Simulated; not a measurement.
# K3Sb3O3Mo, PBE: a self-consistent calculation at fixed positions

Program: an electronic-structure code (development build), plane waves with its own PAW datasets. The cell is a known structure type with other elements put in, then strained and with its atoms displaced. It was generated, and needn't be a real material.

## Input

Lengths are in Å, energies in eV and positions fractional. Keys for the starting density, mixing and convergence are left out.

```yaml
crystal:
  lattice:
    - [-0.153712, -4.085338, 5.515024]
    - [3.399637, -1.988547, -5.468788]
    - [7.177202, 0.109746, -0.117794]
  atoms:
    - { symbol: K, position: [0.252145, 0.471436, 0.283482] }
    - { symbol: Sb, position: [0.821394, 0.97101, 0.688153] }
    - { symbol: Sb, position: [0.351647, 0.147423, 0.642037] }
    - { symbol: Sb, position: [0.130716, 0.460364, 0.676899] }
    - { symbol: O, position: [0.221191, 0.102338, 0.143414] }
    - { symbol: O, position: [0.674329, 0.943084, 0.129107] }
    - { symbol: O, position: [0.882391, 0.584885, 0.166047] }
    - { symbol: Mo, position: [0.018379, 0.982594, 0.014525] }
    - { symbol: K, position: [0.737486, 0.482303, 0.778576] }
    - { symbol: K, position: [0.534748, 0.020257, 0.447037] }
kpoints:
  mp_grid: { grid: [3, 4, 3], shift: [0.0, 0.5, 0.0] }
magnetization:
  spin_polarized: false
scf:
  occupations: { method: fermi_dirac, width: 0.0435 }
  lower_state_search: "off"
hamiltonian:
  pseudopotentials: { kind: paw }
  xc: pbe
basis:
  ecutwfc: 420
```

## Result

- Free energy: -30718.9544 eV per cell, -3071.8954 eV per atom (its zero depends on the PAW datasets)
- Energy extrapolated to zero smearing: -30718.9468 eV per cell
- Valence electrons: 104
- k-points at the start of the run: 18
- Spin: not polarised

Electrons near each atom are the smooth valence density's integral over a sphere (radii in Å: K 1.40, Sb 1.40, O 0.95, Mo 1.40). The spheres may overlap, only waves up to 11 Å⁻¹ are summed, and the values aren't ionic charges.

| Atom | Electrons |
|---|---|
| K 1 | 8.00 |
| Sb 2 | 13.28 |
| Sb 3 | 13.16 |
| Sb 4 | 13.27 |
| O 5 | 5.69 |
| O 6 | 5.39 |
| O 7 | 5.51 |
| Mo 8 | 13.22 |
| K 9 | 7.95 |
| K 10 | 8.14 |

Long-wave Fourier components of the smooth valence density, as its integral over the cell times exp(-iG·r), in electrons:

| h k l | d, Å | Re | Im |
|---|---|---|---|
| 0 0 1 | 5.926 | -3.93 | 16.2 |
| 1 0 0 | 5.764 | 12.8 | -4.44 |
| 0 1 1 | 5.618 | 13.8 | 9.64 |
| 1 -1 0 | 5.445 | 11.6 | 3.62 |
| 1 -1 -1 | 5.053 | 15.1 | -10.7 |
| 0 1 0 | 4.862 | 16.1 | -10.6 |
| 1 0 1 | 4.850 | 11.5 | 12.8 |
| 1 0 -1 | 3.660 | 18.3 | 2.60 |
| 0 1 2 | 3.580 | 16.1 | -8.99 |
| 1 1 1 | 3.442 | 12.6 | -12.3 |
| 1 -1 1 | 3.425 | 12.7 | -4.31 |
| 2 -1 0 | 3.423 | 9.05 | 4.80 |
| 1 -2 -1 | 3.365 | 6.16 | -7.51 |
| 1 -1 -2 | 3.138 | 0.91 | 1.71 |

This state isn't known to be the ground state.
